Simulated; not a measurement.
# Ca3KZn4Sn4, r2SCAN: a self-consistent calculation at fixed positions

Program: an electronic-structure code (development build), plane waves with its own PAW datasets. The cell is a crystal's, with a point defect. It was generated, and needn't be a real material.

## Input

Lengths are in Å, energies in eV and positions fractional. Keys for the starting density, mixing and convergence are left out.

```yaml
crystal:
  lattice:
    - [7.058196, 4.076514, 0.097386]
    - [-2.393464, 4.147064, 0.020928]
    - [4.788475, 0.040492, 7.748575]
  atoms:
    - { symbol: Ca, position: [0.349628, 0.6214, 0.255256] }
    - { symbol: K, position: [0.8342, 0.136392, 0.263508] }
    - { symbol: Ca, position: [0.194362, 0.847775, 0.687888] }
    - { symbol: Ca, position: [0.577236, 0.425601, 0.755572] }
    - { symbol: Zn, position: [0.104906, 0.546728, 0.100904] }
    - { symbol: Zn, position: [0.64456, 0.038294, 0.038121] }
    - { symbol: Zn, position: [0.068832, 0.293812, 0.521362] }
    - { symbol: Zn, position: [0.548449, 0.760113, 0.556315] }
    - { symbol: Sn, position: [0.404377, 0.208882, 0.493598] }
    - { symbol: Sn, position: [0.905344, 0.734148, 0.472572] }
    - { symbol: Sn, position: [0.311357, 0.936676, 0.977527] }
    - { symbol: Sn, position: [0.818053, 0.479868, 0.974526] }
kpoints:
  mp_grid: { grid: [3, 4, 3], shift: [0.5, 0.0, 0.5] }
magnetization:
  spin_polarized: false
scf:
  occupations: { method: fermi_dirac }
  lower_state_search: "off"
hamiltonian:
  pseudopotentials: { kind: paw }
  xc: r2scan
basis:
  ecutwfc: 500
```

## Result

- Free energy: -44467.5640 eV per cell, -3705.6303 eV per atom (its zero depends on the PAW datasets)
- Energy extrapolated to zero smearing: -44467.5048 eV per cell
- Valence electrons: 143
- k-points at the start of the run: 19
- Spin: not polarised

Electrons near each atom are the smooth valence density's integral over a sphere (radii in Å: Ca 1.40, K 1.40, Zn 1.40, Sn 1.40). The spheres may overlap, only waves up to 11 Å⁻¹ are summed, and the values aren't ionic charges.

| Atom | Electrons |
|---|---|
| Ca 1 | 8.42 |
| K 2 | 7.97 |
| Ca 3 | 8.56 |
| Ca 4 | 8.46 |
| Zn 5 | 11.19 |
| Zn 6 | 11.16 |
| Zn 7 | 11.17 |
| Zn 8 | 11.35 |
| Sn 9 | 12.44 |
| Sn 10 | 12.34 |
| Sn 11 | 12.36 |
| Sn 12 | 12.26 |

Long-wave Fourier components of the smooth valence density, as its integral over the cell times exp(-iG·r), in electrons:

| h k l | d, Å | Re | Im |
|---|---|---|---|
| 0 0 1 | 7.708 | -5.76 | -2.60 |
| 1 0 1 | 7.277 | 0.91 | -3.58 |
| 1 0 0 | 7.135 | -3.85 | -4.03 |
| 0 1 0 | 4.584 | -4.31 | 6.77 |
| 0 1 -1 | 4.561 | 1.62 | -0.60 |
| 1 0 2 | 4.394 | -4.95 | 4.13 |
| 1 0 -1 | 4.301 | -1.65 | 15.8 |
| 1 1 0 | 4.128 | -10.1 | -4.76 |
| 1 -1 1 | 4.128 | -14.3 | 2.97 |
| 2 0 1 | 4.074 | -16.3 | -3.57 |
| 0 0 2 | 3.854 | 41.5 | -15.1 |
| 1 1 1 | 3.670 | 27.7 | 1.25 |
| 1 -1 2 | 3.646 | 9.37 | -1.48 |
| 2 0 2 | 3.638 | -20.4 | -1.13 |

This state isn't known to be the ground state.
